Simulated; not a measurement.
# F6Cs2Os, HSE06: a self-consistent calculation at fixed positions

Program: an electronic-structure code (development build), plane waves with its own PAW datasets. The cell is a known structure type with other elements put in, at an estimated volume. It was generated, and needn't be a real material.

## Input

Lengths are in Å, energies in eV and positions fractional. Keys for the starting density, mixing and convergence are left out.

```yaml
crystal:
  lattice:
    - [5.900516, 0.0, 0.0]
    - [-2.950258, 5.109999, 0.0]
    - [0.0, 0.0, 4.74035]
  atoms:
    - { symbol: F, position: [0.1626, 0.8374, 0.226] }
    - { symbol: F, position: [0.1626, 0.3252, 0.226] }
    - { symbol: F, position: [0.6748, 0.8374, 0.226] }
    - { symbol: F, position: [0.8374, 0.1626, 0.774] }
    - { symbol: F, position: [0.3252, 0.1626, 0.774] }
    - { symbol: F, position: [0.8374, 0.6748, 0.774] }
    - { symbol: Cs, position: [0.3333, 0.6667, 0.7088] }
    - { symbol: Cs, position: [0.6667, 0.3333, 0.2912] }
    - { symbol: Os, position: [0.0, 0.0, 0.0] }
kpoints:
  mp_grid: { grid: [2, 2, 2], shift: [0, 0, 0] }
magnetization:
  spin_polarized: false
scf:
  occupations: { method: methfessel_paxton, width: 0.0787 }
hamiltonian:
  pseudopotentials: { kind: paw }
  xc: hse06
basis:
  ecutwfc: 420
```

## Result

The hybrid ran on the mesh above. Its free energy and density were then corrected to a 4×4×4 mesh, by adding the change that a PBE run showed between the two meshes.

- Free energy: -27588.4542 eV per cell, -3065.3838 eV per atom (its zero depends on the PAW datasets)
- Valence electrons: 76
- k-points at the start of the run: 6
- Spin: not polarised

Electrons near each atom are the smooth valence density's integral over a sphere (radii in Å: F 0.96, Cs 1.40, Os 1.40). The spheres may overlap, only waves up to 11 Å⁻¹ are summed, and the values aren't ionic charges.

| Atom | Electrons |
|---|---|
| F 1 | 6.75 |
| F 2 | 6.75 |
| F 3 | 6.75 |
| F 4 | 6.75 |
| F 5 | 6.75 |
| F 6 | 6.75 |
| Cs 7 | 6.75 |
| Cs 8 | 6.75 |
| Os 9 | 15.09 |

Long-wave Fourier components of the smooth valence density, as its integral over the cell times exp(-iG·r), in electrons:

| h k l | d, Å | Re | Im |
|---|---|---|---|
| 0 1 0 | 5.110 | 14.2 | 0.00 |
| 1 0 0 | 5.110 | 14.2 | 0.00 |
| 1 -1 0 | 5.110 | 14.2 | 0.00 |
| 0 0 1 | 4.740 | 15.1 | 0.00 |
| 0 1 1 | 3.475 | 15.0 | 0.00 |
| 0 1 -1 | 3.475 | 9.18 | 0.00 |
| 1 0 1 | 3.475 | 9.18 | 0.00 |
| 1 0 -1 | 3.475 | 15.0 | 0.00 |
| 1 -1 1 | 3.475 | 15.0 | 0.00 |
| 1 -1 -1 | 3.475 | 9.18 | 0.00 |
| 1 1 0 | 2.950 | 3.50 | 0.00 |
| 1 -2 0 | 2.950 | 3.50 | 0.00 |
| 2 -1 0 | 2.950 | 3.50 | 0.00 |
| 0 2 0 | 2.555 | -9.61 | 0.00 |

This state isn't known to be the ground state.
